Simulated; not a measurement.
# GeAg2S4Cd, a composed functional: a self-consistent calculation at fixed positions

Program: an electronic-structure code (development build), plane waves with its own PAW datasets. The cell is a known structure type with other elements put in, then strained and with its atoms displaced. It was generated, and needn't be a real material.

## Input

Lengths are in Å, energies in eV and positions fractional. Keys for the starting density, mixing and convergence are left out.

```yaml
crystal:
  lattice:
    - [-0.11639, 5.5417, 0.044252]
    - [5.673202, -0.11639, -0.065129]
    - [2.841025, 2.670109, -5.311947]
  atoms:
    - { symbol: Ge, position: [0.473091, 0.516822, 0.01614] }
    - { symbol: Ag, position: [0.261862, 0.705028, 0.530147] }
    - { symbol: Ag, position: [0.777113, 0.249794, 0.496829] }
    - { symbol: S, position: [0.383773, 0.383654, 0.730269] }
    - { symbol: S, position: [0.616277, 0.156963, 0.273971] }
    - { symbol: S, position: [0.837024, 0.827891, 0.771961] }
    - { symbol: S, position: [0.13306, 0.610894, 0.232371] }
    - { symbol: Cd, position: [0.996425, 0.011633, 0.98516] }
kpoints:
  mp_grid: { grid: [2, 2, 2], shift: [0, 0, 0] }
magnetization:
  spin_polarized: false
scf:
  occupations: { method: fermi_dirac }
hamiltonian:
  pseudopotentials: { kind: paw }
  xc: { exchange: pbesol, correlation: pbesol, exx: { coeff: 0.354 } }
basis:
  ecutwfc: 420
```

## Result

The hybrid ran on the mesh above. Its free energy and density were then corrected to a 4×4×4 mesh, by adding the change that a PBEsol run showed between the two meshes.

- Free energy: -31167.6315 eV per cell, -3895.9539 eV per atom (its zero depends on the PAW datasets)
- Valence electrons: 96
- k-points at the start of the run: 8
- Spin: not polarised

Electrons near each atom are the smooth valence density's integral over a sphere (radii in Å: Ge 1.40, Ag 1.40, S 1.32, Cd 1.40). The spheres may overlap, only waves up to 11 Å⁻¹ are summed, and the values aren't ionic charges.

| Atom | Electrons |
|---|---|
| Ge 1 | 13.23 |
| Ag 2 | 18.46 |
| Ag 3 | 18.54 |
| S 4 | 5.75 |
| S 5 | 5.48 |
| S 6 | 5.57 |
| S 7 | 5.66 |
| Cd 8 | 18.83 |

Long-wave Fourier components of the smooth valence density, as its integral over the cell times exp(-iG·r), in electrons:

| h k l | d, Å | Re | Im |
|---|---|---|---|
| 0 0 1 | 5.300 | -3.58 | 3.17 |
| 0 1 1 | 5.047 | 4.72 | 4.36 |
| 0 1 0 | 4.952 | -1.51 | -0.59 |
| 1 0 0 | 4.939 | 5.45 | -1.28 |
| 1 0 1 | 4.878 | 7.25 | 0.21 |
| 1 -1 0 | 4.045 | -2.59 | 11.6 |
| 1 1 1 | 3.882 | -3.07 | 0.13 |
| 1 -1 -1 | 3.259 | 50.0 | -12.8 |
| 1 -1 1 | 3.174 | 47.6 | 6.89 |
| 1 1 2 | 3.139 | 49.8 | -14.3 |
| 1 1 0 | 3.124 | 48.2 | 11.2 |
| 0 1 2 | 3.030 | 7.43 | 6.06 |
| 1 0 -1 | 2.999 | 2.11 | -2.92 |
| 0 1 -1 | 2.968 | 10.7 | 0.40 |

This state isn't known to be the ground state.
